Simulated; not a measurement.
# Pd4Sm4Pb2, PBE: a self-consistent calculation at fixed positions

Program: an electronic-structure code (development build), plane waves with its own PAW datasets. The cell is strained, with displaced atoms. It was generated, and needn't be a real material.

## Input

Lengths are in Å, energies in eV and positions fractional. Keys for the starting density, mixing and convergence are left out.

```yaml
crystal:
  lattice:
    - [7.632655, 0.154563, 0.137475]
    - [0.154563, 7.803461, -0.066281]
    - [0.066167, -0.031901, 3.714055]
  atoms:
    - { symbol: Pd, position: [0.375508, 0.871147, 0.999878] }
    - { symbol: Pd, position: [0.108864, 0.344514, 0.062166] }
    - { symbol: Pd, position: [0.616722, 0.133198, 0.045218] }
    - { symbol: Pd, position: [0.869657, 0.634909, 0.997441] }
    - { symbol: Sm, position: [0.172741, 0.688351, 0.491893] }
    - { symbol: Sm, position: [0.33406, 0.178468, 0.503968] }
    - { symbol: Sm, position: [0.825852, 0.337535, 0.497115] }
    - { symbol: Sm, position: [0.672778, 0.834532, 0.500284] }
    - { symbol: Pb, position: [0.020233, 0.985186, 0.97211] }
    - { symbol: Pb, position: [0.477326, 0.503493, 0.020829] }
kpoints:
  mp_grid: { grid: [3, 3, 5], shift: [0.0, 0.0, 0.0] }
magnetization:
  spin_polarized: false
scf:
  occupations: { method: fermi_dirac }
  lower_state_search: "off"
hamiltonian:
  pseudopotentials: { kind: paw }
  xc: pbe
basis:
  ecutwfc: 420
```

## Result

- Free energy: -84671.2797 eV per cell, -8467.1280 eV per atom (its zero depends on the PAW datasets)
- Energy extrapolated to zero smearing: -84669.7573 eV per cell
- Valence electrons: 164
- k-points at the start of the run: 23
- Spin: not polarised

Electrons near each atom are the smooth valence density's integral over a sphere (radii in Å: Pd 1.40, Sm 1.40, Pb 1.40). The spheres may overlap, only waves up to 11 Å⁻¹ are summed, and the values aren't ionic charges.

| Atom | Electrons |
|---|---|
| Pd 1 | 17.45 |
| Pd 2 | 17.42 |
| Pd 3 | 17.40 |
| Pd 4 | 17.39 |
| Sm 5 | 13.82 |
| Sm 6 | 13.86 |
| Sm 7 | 13.81 |
| Sm 8 | 13.81 |
| Pb 9 | 12.17 |
| Pb 10 | 12.13 |

Long-wave Fourier components of the smooth valence density, as its integral over the cell times exp(-iG·r), in electrons:

| h k l | d, Å | Re | Im |
|---|---|---|---|
| 0 1 0 | 7.798 | 2.86 | 0.31 |
| 1 0 0 | 7.624 | -0.52 | -1.96 |
| 1 1 0 | 5.565 | -18.6 | -2.65 |
| 1 -1 0 | 5.344 | -17.7 | -3.73 |
| 0 2 0 | 3.899 | -14.8 | 3.52 |
| 2 0 0 | 3.812 | -2.06 | 0.96 |
| 0 0 1 | 3.712 | 28.8 | -8.76 |
| 1 2 0 | 3.530 | 2.98 | 6.13 |
| 2 1 0 | 3.481 | -9.52 | -10.8 |
| 1 -2 0 | 3.416 | -10.1 | -1.08 |
| 1 0 1 | 3.386 | -0.77 | -0.25 |
| 0 1 -1 | 3.375 | 7.91 | -2.59 |
| 2 -1 0 | 3.371 | 10.1 | -3.61 |
| 0 1 1 | 3.328 | -4.95 | 3.66 |

This state isn't known to be the ground state.
